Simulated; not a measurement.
# Os4Ir2, PBE: a self-consistent calculation at fixed positions

Program: an electronic-structure code (development build), plane waves with its own PAW datasets. The cell is a known structure type with other elements put in, at an estimated volume. It was generated, and needn't be a real material.

## Input

Lengths are in Å, energies in eV and positions fractional. Keys for the starting density, mixing and convergence are left out.

```yaml
crystal:
  lattice:
    - [0.0, 3.503717, 3.503717]
    - [3.503717, 0.0, 3.503717]
    - [3.503717, 3.503717, 0.0]
  atoms:
    - { symbol: Os, position: [0.625, 0.625, 0.625] }
    - { symbol: Os, position: [0.125, 0.625, 0.625] }
    - { symbol: Os, position: [0.625, 0.625, 0.125] }
    - { symbol: Os, position: [0.625, 0.125, 0.625] }
    - { symbol: Ir, position: [0.0, 0.0, 0.0] }
    - { symbol: Ir, position: [0.25, 0.25, 0.25] }
kpoints:
  mp_grid: { grid: [5, 5, 5], shift: [0.0, 0.0, 0.0] }
magnetization:
  spin_polarized: false
scf:
  occupations: { method: fermi_dirac }
  lower_state_search: "off"
hamiltonian:
  pseudopotentials: { kind: paw }
  xc: pbe
basis:
  ecutwfc: 420
```

## Result

- Free energy: -69402.9791 eV per cell, -11567.1632 eV per atom (its zero depends on the PAW datasets)
- Energy extrapolated to zero smearing: -69402.8352 eV per cell
- Valence electrons: 98
- k-points at the start of the run: 10
- Spin: not polarised

Electrons near each atom are the smooth valence density's integral over a sphere (radii in Å: Os 1.40, Ir 1.40). The spheres may overlap, only waves up to 11 Å⁻¹ are summed, and the values aren't ionic charges.

| Atom | Electrons |
|---|---|
| Os 1 | 15.54 |
| Os 2 | 15.54 |
| Os 3 | 15.54 |
| Os 4 | 15.54 |
| Ir 5 | 15.90 |
| Ir 6 | 15.90 |

Long-wave Fourier components of the smooth valence density, as its integral over the cell times exp(-iG·r), in electrons:

| h k l | d, Å | Re | Im |
|---|---|---|---|
| 0 0 1 | 4.046 | -3.81 | 3.81 |
| 0 1 0 | 4.046 | -3.81 | 3.81 |
| 1 0 0 | 4.046 | -3.81 | 3.81 |
| 1 1 1 | 4.046 | -3.81 | -3.81 |
| 0 1 -1 | 2.478 | 15.9 | 0.00 |
| 1 0 -1 | 2.478 | 15.9 | 0.00 |
| 1 1 2 | 2.478 | 15.9 | 0.00 |
| 1 2 1 | 2.478 | 15.9 | 0.00 |
| 1 -1 0 | 2.478 | 15.9 | 0.00 |
| 2 1 1 | 2.478 | 15.9 | 0.00 |
| 0 1 2 | 2.113 | 14.2 | 14.2 |
| 0 2 1 | 2.113 | 14.2 | 14.2 |
| 1 0 2 | 2.113 | 14.2 | 14.2 |
| 1 1 -1 | 2.113 | 14.2 | -14.2 |

This state isn't known to be the ground state.
